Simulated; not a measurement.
# N2Mg2O2C2, r2SCAN: a self-consistent calculation at fixed positions

Program: an electronic-structure code (development build), plane waves with its own PAW datasets. The cell is a known structure type with other elements put in, then strained and with its atoms displaced. It was generated, and needn't be a real material.

## Input

Lengths are in Å, energies in eV and positions fractional. Keys for the starting density, mixing and convergence are left out.

```yaml
crystal:
  lattice:
    - [5.342096, 0.002065, -0.053067]
    - [0.002404, 6.156312, -0.111421]
    - [-0.033122, -0.059732, 3.38376]
  atoms:
    - { symbol: "N", position: [0.779349, 0.2495, 0.209291] }
    - { symbol: "N", position: [0.210378, 0.74789, 0.772118] }
    - { symbol: Mg, position: [0.003832, 0.997884, 0.989223] }
    - { symbol: Mg, position: [0.994621, 0.499755, 0.000501] }
    - { symbol: O, position: [0.381942, 0.24182, 0.435153] }
    - { symbol: O, position: [0.625186, 0.753085, 0.549774] }
    - { symbol: C, position: [0.579792, 0.252881, 0.328607] }
    - { symbol: C, position: [0.416803, 0.752793, 0.670173] }
kpoints:
  mp_grid: { grid: [4, 3, 5], shift: [0.0, 0.0, 0.5] }
magnetization:
  spin_polarized: false
scf:
  occupations: { method: fermi_dirac }
  lower_state_search: "off"
hamiltonian:
  pseudopotentials: { kind: paw }
  xc: r2scan
basis:
  ecutwfc: 500
```

## Result

- Free energy: -6260.0741 eV per cell, -782.5093 eV per atom (its zero depends on the PAW datasets)
- Energy extrapolated to zero smearing: -6260.0293 eV per cell
- Valence electrons: 50
- k-points at the start of the run: 31
- Spin: not polarised

Electrons near each atom are the smooth valence density's integral over a sphere (radii in Å: N 1.02, Mg 1.40, O 0.95, C 1.06). The spheres may overlap, only waves up to 11 Å⁻¹ are summed, and the values aren't ionic charges.

| Atom | Electrons |
|---|---|
| N 1 | 5.59 |
| N 2 | 5.54 |
| Mg 3 | 9.08 |
| Mg 4 | 9.02 |
| O 5 | 6.14 |
| O 6 | 6.00 |
| C 7 | 6.15 |
| C 8 | 5.73 |

Long-wave Fourier components of the smooth valence density, as its integral over the cell times exp(-iG·r), in electrons:

| h k l | d, Å | Re | Im |
|---|---|---|---|
| 0 1 0 | 6.153 | 0.36 | 0.10 |
| 1 0 0 | 5.341 | 5.78 | 0.28 |
| 1 1 0 | 4.034 | 3.45 | -0.02 |
| 1 -1 0 | 4.033 | -3.98 | -1.07 |
| 0 0 1 | 3.382 | 5.06 | 0.10 |
| 0 2 0 | 3.077 | -6.23 | -0.02 |
| 0 1 -1 | 3.009 | 13.3 | -0.91 |
| 0 1 1 | 2.920 | -13.6 | -0.01 |
| 1 0 -1 | 2.883 | 15.3 | -0.76 |
| 1 0 1 | 2.832 | 27.4 | 1.27 |
| 2 0 0 | 2.671 | 9.92 | -0.22 |
| 1 2 0 | 2.666 | 20.7 | 0.17 |
| 1 -2 0 | 2.666 | 21.6 | -0.37 |
| 1 1 -1 | 2.642 | 2.46 | -0.97 |

This state isn't known to be the ground state.
